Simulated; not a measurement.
# K2O2As2, PBE: a self-consistent calculation at fixed positions

Program: an electronic-structure code (development build), plane waves with its own PAW datasets. The cell is a known structure type with other elements put in, at an estimated volume. It was generated, and needn't be a real material.

## Input

Lengths are in Å, energies in eV and positions fractional. Keys for the starting density, mixing and convergence are left out.

```yaml
crystal:
  lattice:
    - [4.085853, 0.0, 0.0]
    - [-2.042927, 3.538455, 0.0]
    - [0.0, 0.0, 9.885254]
  atoms:
    - { symbol: K, position: [0.0, 0.0, 0.0] }
    - { symbol: K, position: [0.0, 0.0, 0.5] }
    - { symbol: O, position: [0.3333, 0.6667, 0.75] }
    - { symbol: O, position: [0.6666, 0.3333, 0.25] }
    - { symbol: As, position: [0.3333, 0.6667, 0.25] }
    - { symbol: As, position: [0.6666, 0.3333, 0.75] }
kpoints:
  mp_grid: { grid: [5, 5, 2], shift: [0.0, 0.0, 0.0] }
magnetization:
  spin_polarized: false
scf:
  occupations: { method: fermi_dirac }
  lower_state_search: "off"
hamiltonian:
  pseudopotentials: { kind: paw }
  xc: pbe
total_charge: -1
basis:
  ecutwfc: 420
```

## Result

- Free energy: -13913.7934 eV per cell, -2318.9656 eV per atom (its zero depends on the PAW datasets)
- Energy extrapolated to zero smearing: -13913.7078 eV per cell
- Valence electrons: 61
- k-points at the start of the run: 18
- Spin: not polarised

Electrons near each atom are the smooth valence density's integral over a sphere (radii in Å: K 1.40, O 0.95, As 1.40). The spheres may overlap, only waves up to 11 Å⁻¹ are summed, and the values aren't ionic charges.

| Atom | Electrons |
|---|---|
| K 1 | 7.88 |
| K 2 | 7.88 |
| O 3 | 5.43 |
| O 4 | 5.43 |
| As 5 | 13.78 |
| As 6 | 13.78 |

Long-wave Fourier components of the smooth valence density, as its integral over the cell times exp(-iG·r), in electrons:

| h k l | d, Å | Re | Im |
|---|---|---|---|
| 0 0 2 | 4.943 | -22.3 | 0.00 |
| 0 1 0 | 3.538 | -4.67 | 0.00 |
| 1 0 0 | 3.538 | -4.68 | -0.01 |
| 1 -1 0 | 3.538 | -4.68 | -0.01 |
| 0 1 1 | 3.332 | 10.4 | 0.00 |
| 0 1 -1 | 3.332 | -10.4 | 0.00 |
| 1 0 1 | 3.332 | -10.4 | 0.00 |
| 1 0 -1 | 3.332 | 10.4 | 0.00 |
| 1 -1 1 | 3.332 | 10.4 | 0.00 |
| 1 -1 -1 | 3.332 | -10.4 | 0.00 |
| 0 1 2 | 2.877 | 23.8 | 0.00 |
| 0 1 -2 | 2.877 | 23.8 | 0.00 |
| 1 0 2 | 2.877 | 23.8 | 0.00 |
| 1 0 -2 | 2.877 | 23.8 | 0.00 |

This state isn't known to be the ground state.
